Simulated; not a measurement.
# TiRh3, PBE: a self-consistent calculation at fixed positions

Program: an electronic-structure code (development build), plane waves with its own PAW datasets. The cell is strained, with displaced atoms. It was generated, and needn't be a real material.

## Input

Lengths are in Å, energies in eV and positions fractional. Keys for the starting density, mixing and convergence are left out.

```yaml
crystal:
  lattice:
    - [3.816248, 0.009804, -0.028]
    - [0.009804, 3.77486, -0.007091]
    - [-0.028, -0.007091, 3.76891]
  atoms:
    - { symbol: Ti, position: [0.031699, 0.006452, 0.053323] }
    - { symbol: Rh, position: [0.040024, 0.455594, 0.498221] }
    - { symbol: Rh, position: [0.528961, 0.9967, 0.5046] }
    - { symbol: Rh, position: [0.525641, 0.476057, 0.980122] }
kpoints:
  mp_grid: { grid: [5, 5, 5], shift: [0.0, 0.5, 0.0] }
magnetization:
  spin_polarized: false
scf:
  occupations: { method: fermi_dirac }
  lower_state_search: "off"
hamiltonian:
  pseudopotentials: { kind: paw }
  xc: pbe
basis:
  ecutwfc: 420
```

## Result

- Free energy: -21710.3757 eV per cell, -5427.5939 eV per atom (its zero depends on the PAW datasets)
- Energy extrapolated to zero smearing: -21710.3169 eV per cell
- Valence electrons: 63
- k-points at the start of the run: 63
- Spin: not polarised

Electrons near each atom are the smooth valence density's integral over a sphere (radii in Å: Ti 1.40, Rh 1.40). The spheres may overlap, only waves up to 11 Å⁻¹ are summed, and the values aren't ionic charges.

| Atom | Electrons |
|---|---|
| Ti 1 | 11.37 |
| Rh 2 | 16.64 |
| Rh 3 | 16.61 |
| Rh 4 | 16.58 |

Long-wave Fourier components of the smooth valence density, as its integral over the cell times exp(-iG·r), in electrons:

| h k l | d, Å | Re | Im |
|---|---|---|---|
| 1 0 0 | 3.816 | -4.22 | -0.54 |
| 0 1 0 | 3.775 | -3.38 | -5.46 |
| 0 0 1 | 3.769 | -4.56 | -1.07 |
| 1 0 -1 | 2.701 | -2.51 | 4.72 |
| 1 1 0 | 2.691 | -3.12 | -0.42 |
| 1 -1 0 | 2.677 | -2.05 | 2.84 |
| 0 1 -1 | 2.672 | -3.65 | 3.75 |
| 0 1 1 | 2.662 | -3.52 | -2.24 |
| 1 0 1 | 2.662 | -3.88 | -2.75 |
| 1 1 -1 | 2.203 | 28.1 | -1.40 |
| 1 -1 -1 | 2.190 | 26.0 | -7.47 |
| 1 1 1 | 2.176 | 26.7 | -3.15 |
| 1 -1 1 | 2.174 | 25.8 | -9.34 |
| 2 0 0 | 1.908 | 21.1 | -8.86 |

This state isn't known to be the ground state.
